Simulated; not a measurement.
# DyS2Rb, PBE: a self-consistent calculation at fixed positions

Program: an electronic-structure code (development build), plane waves with its own PAW datasets. The cell matches entry 4030798 of the Crystallography Open Database, at 1.013 times its volume per atom.

## Input

Lengths are in Å, energies in eV and positions fractional. Keys for the starting density, mixing and convergence are left out.

```yaml
crystal:
  lattice:
    - [2.03861, 3.530974, 0.0]
    - [-2.03861, 3.530974, 0.0]
    - [0.0, -2.353982, 7.660686]
  atoms:
    - { symbol: Dy, position: [0.5, 0.5, 0.5] }
    - { symbol: S, position: [0.2312, 0.2312, 0.6936] }
    - { symbol: S, position: [0.7688, 0.7688, 0.3064] }
    - { symbol: Rb, position: [0.0, 0.0, 0.0] }
kpoints:
  mp_grid: { grid: [5, 5, 3], shift: [0.5, 0.5, 0.5] }
magnetization:
  spin_polarized: false
scf:
  occupations: { method: fermi_dirac }
  lower_state_search: "off"
hamiltonian:
  pseudopotentials: { kind: paw }
  xc: pbe
basis:
  ecutwfc: 420
```

## Result

- Free energy: -15680.0920 eV per cell, -3920.0230 eV per atom (its zero depends on the PAW datasets)
- Energy extrapolated to zero smearing: -15679.7097 eV per cell
- Valence electrons: 41
- k-points at the start of the run: 24
- Spin: not polarised

Electrons near each atom are the smooth valence density's integral over a sphere (radii in Å: Dy 1.40, S 1.32, Rb 1.40). The spheres may overlap, only waves up to 11 Å⁻¹ are summed, and the values aren't ionic charges.

| Atom | Electrons |
|---|---|
| Dy 1 | 17.82 |
| S 2 | 5.34 |
| S 3 | 5.34 |
| Rb 4 | 7.48 |

Long-wave Fourier components of the smooth valence density, as its integral over the cell times exp(-iG·r), in electrons:

| h k l | d, Å | Re | Im |
|---|---|---|---|
| 0 0 1 | 7.661 | -14.3 | 0.00 |
| 0 0 2 | 3.830 | 14.2 | 0.00 |
| 0 1 0 | 3.490 | -8.09 | 0.00 |
| 1 0 0 | 3.490 | -8.09 | 0.00 |
| 1 1 -1 | 3.490 | -8.09 | 0.00 |
| 0 1 -1 | 3.375 | 12.1 | 0.00 |
| 1 0 -1 | 3.375 | 12.1 | 0.00 |
| 1 1 0 | 3.375 | 12.1 | 0.00 |
| 0 1 1 | 3.008 | 21.7 | 0.00 |
| 1 0 1 | 3.008 | 21.7 | 0.00 |
| 1 1 -2 | 3.008 | 21.7 | 0.00 |
| 0 1 -2 | 2.800 | -5.61 | 0.00 |
| 1 0 -2 | 2.800 | -5.61 | 0.00 |
| 1 1 1 | 2.800 | -5.61 | 0.00 |

This state isn't known to be the ground state.
